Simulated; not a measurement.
# GaO2Cu, a composed functional: a self-consistent calculation at fixed positions

Program: an electronic-structure code (development build), plane waves with its own PAW datasets. The cell is strained, with displaced atoms. It was generated, and needn't be a real material.

## Input

Lengths are in Å, energies in eV and positions fractional. Keys for the starting density, mixing and convergence are left out.

```yaml
crystal:
  lattice:
    - [0.751543, -1.337574, -2.53764]
    - [0.008596, 1.511771, -2.522714]
    - [5.070981, 1.351661, 2.526361]
  atoms:
    - { symbol: Ga, position: [0.490763, 0.468208, 0.483307] }
    - { symbol: O, position: [0.084412, 0.082169, 0.323376] }
    - { symbol: O, position: [0.915572, 0.867219, 0.672211] }
    - { symbol: Cu, position: [0.017528, 0.956028, 0.990935], spin: 1.0 }
kpoints:
  mp_grid: { grid: [4, 4, 2], shift: [0, 0, 0] }
magnetization:
  spin_polarized: true
scf:
  occupations: { method: fermi_dirac, width: 0.1415 }
hamiltonian:
  pseudopotentials: { kind: paw }
  xc: { exchange: pbesol, correlation: pbesol, exx: { coeff: 0.289 } }
basis:
  ecutwfc: 420
```

## Result

The hybrid ran on the mesh above. Its free energy and density were then corrected to a 7×7×3 mesh, by adding the change that a PBEsol run showed between the two meshes.

- Free energy: -11483.3589 eV per cell, -2870.8397 eV per atom (its zero depends on the PAW datasets)
- Valence electrons: 44
- k-points at the start of the run: 20
- Spin: collinear, with every site's spin moment under 0.01 μB

Electrons near each atom are the smooth valence density's integral over a sphere (radii in Å: Ga 1.40, O 0.95, Cu 1.40). The spheres may overlap, only waves up to 11 Å⁻¹ are summed, and the values aren't ionic charges.

| Atom | Electrons |
|---|---|
| Ga 1 | 13.22 |
| O 2 | 5.85 |
| O 3 | 5.83 |
| Cu 4 | 19.20 |

Long-wave Fourier components of the smooth valence density, as the integral over the cell of the density times exp(-iG·r), in electrons:

| h k l | d, Å | Re | Im |
|---|---|---|---|
| 0 0 1 | 5.571 | 1.02 | -0.22 |
| 0 0 2 | 2.786 | 17.6 | 3.26 |
| 1 0 0 | 2.532 | 12.0 | -1.95 |
| 1 1 -1 | 2.530 | 10.4 | 0.98 |
| 0 1 0 | 2.515 | 10.9 | 2.98 |
| 1 0 -1 | 2.453 | 21.4 | -2.56 |
| 1 1 0 | 2.449 | 23.4 | 4.65 |
| 0 1 -1 | 2.429 | 22.2 | 3.82 |
| 1 0 1 | 2.182 | 13.8 | 0.48 |
| 1 1 -2 | 2.181 | 13.1 | 0.14 |
| 0 1 1 | 2.176 | 12.5 | 5.15 |
| 1 0 -2 | 2.037 | -1.38 | -1.35 |
| 1 1 1 | 2.034 | -1.42 | -1.03 |
| 0 1 -2 | 2.019 | -1.55 | 1.17 |

This state isn't known to be the ground state.
